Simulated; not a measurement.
# GeAuMg, LDA: a self-consistent calculation at fixed positions

Program: an electronic-structure code (development build), plane waves with its own PAW datasets. The cell is a known structure type with other elements put in, then strained and with its atoms displaced. It was generated, and needn't be a real material.

## Input

Lengths are in Å, energies in eV and positions fractional. Keys for the starting density, mixing and convergence are left out.

```yaml
crystal:
  lattice:
    - [0.001905, 3.126768, 3.122882]
    - [3.131926, -0.003712, 3.128499]
    - [3.126151, 3.12661, 0.002063]
  atoms:
    - { symbol: Ge, position: [0.014435, 0.058128, 0.96452] }
    - { symbol: Au, position: [0.227265, 0.225018, 0.243677] }
    - { symbol: Mg, position: [0.476676, 0.614094, 0.48532] }
kpoints:
  mp_grid: { grid: [5, 5, 5], shift: [0.0, 0.5, 0.5] }
magnetization:
  spin_polarized: false
scf:
  occupations: { method: fermi_dirac }
  lower_state_search: "off"
hamiltonian:
  pseudopotentials: { kind: paw }
  xc: lda
basis:
  ecutwfc: 420
```

## Result

- Free energy: -18982.4881 eV per cell, -6327.4960 eV per atom (its zero depends on the PAW datasets)
- Energy extrapolated to zero smearing: -18982.4679 eV per cell
- Valence electrons: 43
- k-points at the start of the run: 63
- Spin: not polarised

Electrons near each atom are the smooth valence density's integral over a sphere (radii in Å: Ge 1.40, Au 1.40, Mg 1.40). The spheres may overlap, only waves up to 11 Å⁻¹ are summed, and the values aren't ionic charges.

| Atom | Electrons |
|---|---|
| Ge 1 | 12.96 |
| Au 2 | 18.13 |
| Mg 3 | 9.29 |

Long-wave Fourier components of the smooth valence density, as its integral over the cell times exp(-iG·r), in electrons:

| h k l | d, Å | Re | Im |
|---|---|---|---|
| 0 1 0 | 3.617 | 6.37 | -12.1 |
| 1 1 1 | 3.611 | -0.98 | 13.8 |
| 1 0 0 | 3.608 | 4.94 | -15.4 |
| 0 0 1 | 3.608 | 3.28 | -11.8 |
| 1 0 1 | 3.128 | 4.85 | 0.83 |
| 0 1 1 | 3.128 | 3.71 | -8.02 |
| 1 1 0 | 3.125 | 3.35 | -11.8 |
| 1 -1 0 | 2.213 | 19.7 | 6.62 |
| 1 2 1 | 2.213 | 15.9 | -6.16 |
| 0 1 -1 | 2.212 | 18.8 | -7.78 |
| 1 1 2 | 2.211 | 21.1 | 0.65 |
| 2 1 1 | 2.210 | 20.5 | -0.68 |
| 1 0 -1 | 2.208 | 21.7 | -1.25 |
| 0 2 1 | 1.888 | 2.61 | 7.86 |

This state isn't known to be the ground state.
